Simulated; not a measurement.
# Bi4FeS6Se, PBEsol: a self-consistent calculation at fixed positions

Program: an electronic-structure code (development build), plane waves with its own PAW datasets. The cell is a crystal's, with a point defect. It was generated, and needn't be a real material.

## Input

Lengths are in Å, energies in eV and positions fractional. Keys for the starting density, mixing and convergence are left out.

```yaml
crystal:
  lattice:
    - [0.046686, 3.995211, -0.017955]
    - [6.607303, -1.922529, 0.005295]
    - [3.057358, 0.086358, -11.874485]
  atoms:
    - { symbol: Bi, position: [0.131495, 0.255202, 0.068528] }
    - { symbol: Bi, position: [0.886588, 0.72497, 0.936008] }
    - { symbol: Bi, position: [0.297665, 0.610461, 0.352396] }
    - { symbol: Bi, position: [0.678345, 0.363834, 0.665484] }
    - { symbol: Fe, position: [0.966243, 0.973839, 0.504043] }
    - { symbol: S, position: [0.00679, 0.935306, 0.295797] }
    - { symbol: S, position: [0.089262, 0.079958, 0.698951] }
    - { symbol: S, position: [0.257989, 0.480725, 0.871026] }
    - { symbol: Se, position: [0.749736, 0.49523, 0.139548] }
    - { symbol: S, position: [0.408332, 0.683836, 0.5549] }
    - { symbol: S, position: [0.594963, 0.260727, 0.453011] }
    - { symbol: S, position: [0.493997, 0.98113, 0.016816] }
kpoints:
  mp_grid: { grid: [5, 3, 2], shift: [0.0, 0.5, 0.0] }
magnetization:
  spin_polarized: false
scf:
  occupations: { method: fermi_dirac }
  lower_state_search: "off"
hamiltonian:
  pseudopotentials: { kind: paw }
  xc: pbesol
basis:
  ecutwfc: 420
```

## Result

- Free energy: -64151.0420 eV per cell, -5345.9202 eV per atom (its zero depends on the PAW datasets)
- Energy extrapolated to zero smearing: -64150.8918 eV per cell
- Valence electrons: 128
- k-points at the start of the run: 16
- Spin: not polarised

Electrons near each atom are the smooth valence density's integral over a sphere (radii in Å: Bi 1.40, Fe 1.40, S 1.32, Se 1.40). The spheres may overlap, only waves up to 11 Å⁻¹ are summed, and the values aren't ionic charges.

| Atom | Electrons |
|---|---|
| Bi 1 | 12.73 |
| Bi 2 | 12.70 |
| Bi 3 | 12.58 |
| Bi 4 | 12.64 |
| Fe 5 | 15.04 |
| S 6 | 5.10 |
| S 7 | 5.18 |
| S 8 | 5.27 |
| Se 9 | 15.04 |
| S 10 | 5.19 |
| S 11 | 5.09 |
| S 12 | 5.16 |

Long-wave Fourier components of the smooth valence density, as its integral over the cell times exp(-iG·r), in electrons:

| h k l | d, Å | Re | Im |
|---|---|---|---|
| 0 0 1 | 11.872 | 0.02 | -7.31 |
| 0 1 0 | 6.419 | -13.5 | -0.52 |
| 0 1 1 | 6.349 | -8.98 | 4.73 |
| 0 0 2 | 5.936 | 23.3 | -11.0 |
| 0 1 -1 | 5.136 | -19.9 | -8.24 |
| 0 1 2 | 5.029 | -10.9 | 10.5 |
| 0 0 3 | 3.958 | 3.96 | -6.83 |
| 0 1 -2 | 3.900 | 40.2 | -0.98 |
| 1 0 0 | 3.836 | 16.1 | 8.04 |
| 0 1 3 | 3.822 | -26.8 | 2.65 |
| 1 -1 0 | 3.792 | 18.2 | -10.6 |
| 1 0 1 | 3.742 | -1.34 | 2.36 |
| 1 -1 -1 | 3.683 | -6.11 | -8.66 |
| 1 0 -1 | 3.564 | 8.48 | 4.81 |

This state isn't known to be the ground state.
